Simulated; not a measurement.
# K2Se4Nb2, a composed functional: a self-consistent calculation at fixed positions

Program: an electronic-structure code (development build), plane waves with its own PAW datasets. The cell matches entry 1538427 of the Crystallography Open Database, at 1.021 times its volume per atom.

## Input

Lengths are in Å, energies in eV and positions fractional. Keys for the starting density, mixing and convergence are left out.

```yaml
crystal:
  lattice:
    - [3.50389135, 0.0, 0.0]
    - [-1.75194567, 3.03446052, 0.0]
    - [0.0, 0.0, 17.15698521]
  atoms:
    - { symbol: K, position: [0.0, 0.0, 0.0] }
    - { symbol: K, position: [0.0, 0.0, 0.5] }
    - { symbol: Se, position: [0.3333, 0.6667, 0.152] }
    - { symbol: Se, position: [0.6666, 0.3333, 0.652] }
    - { symbol: Se, position: [0.3333, 0.6667, 0.348] }
    - { symbol: Se, position: [0.6667, 0.3334, 0.848] }
    - { symbol: Nb, position: [0.0, 0.0, 0.25] }
    - { symbol: Nb, position: [0.0, 0.0, 0.75] }
kpoints:
  mp_grid: { grid: [6, 6, 1], shift: [0.0, 0.0, 0.5] }
magnetization:
  spin_polarized: false
scf:
  occupations: { method: gaussian, width: 0.045 }
  lower_state_search: "off"
hamiltonian:
  pseudopotentials: { kind: paw }
  xc:
    exchange: { pbe: { weight: 1.0, kappa: 0.873, mu: 0.1633 } }
    correlation: pbesol
basis:
  ecutwfc: 420
```

## Result

- Free energy: -33895.1869 eV per cell, -4236.8984 eV per atom (its zero depends on the PAW datasets)
- Energy extrapolated to zero smearing: -33895.1869 eV per cell
- Valence electrons: 108
- k-points at the start of the run: 13
- Spin: not polarised

Electrons near each atom are the smooth valence density's integral over a sphere (radii in Å: K 1.40, Se 1.40, Nb 1.40). The spheres may overlap, only waves up to 11 Å⁻¹ are summed, and the values aren't ionic charges.

| Atom | Electrons |
|---|---|
| K 1 | 7.90 |
| K 2 | 7.90 |
| Se 3 | 15.20 |
| Se 4 | 15.20 |
| Se 5 | 15.20 |
| Se 6 | 15.20 |
| Nb 7 | 11.35 |
| Nb 8 | 11.35 |

Long-wave Fourier components of the smooth valence density, as its integral over the cell times exp(-iG·r), in electrons:

| h k l | d, Å | Re | Im |
|---|---|---|---|
| 0 0 2 | 8.579 | -27.8 | 0.00 |
| 0 0 4 | 4.289 | -9.82 | 0.00 |
| 0 1 0 | 3.034 | 1.93 | 0.00 |
| 1 0 0 | 3.034 | 1.93 | 0.00 |
| 1 -1 0 | 3.034 | 1.92 | -0.01 |
| 0 1 1 | 2.988 | 30.7 | 0.00 |
| 0 1 -1 | 2.988 | -30.7 | 0.01 |
| 1 0 1 | 2.988 | -30.7 | 0.00 |
| 1 0 -1 | 2.988 | 30.7 | 0.01 |
| 1 -1 1 | 2.988 | 30.7 | 0.01 |
| 1 -1 -1 | 2.988 | -30.7 | -0.01 |
| 0 1 2 | 2.861 | 3.92 | -0.01 |
| 0 1 -2 | 2.861 | 3.92 | 0.00 |
| 1 0 2 | 2.861 | 3.92 | 0.01 |

This state isn't known to be the ground state.
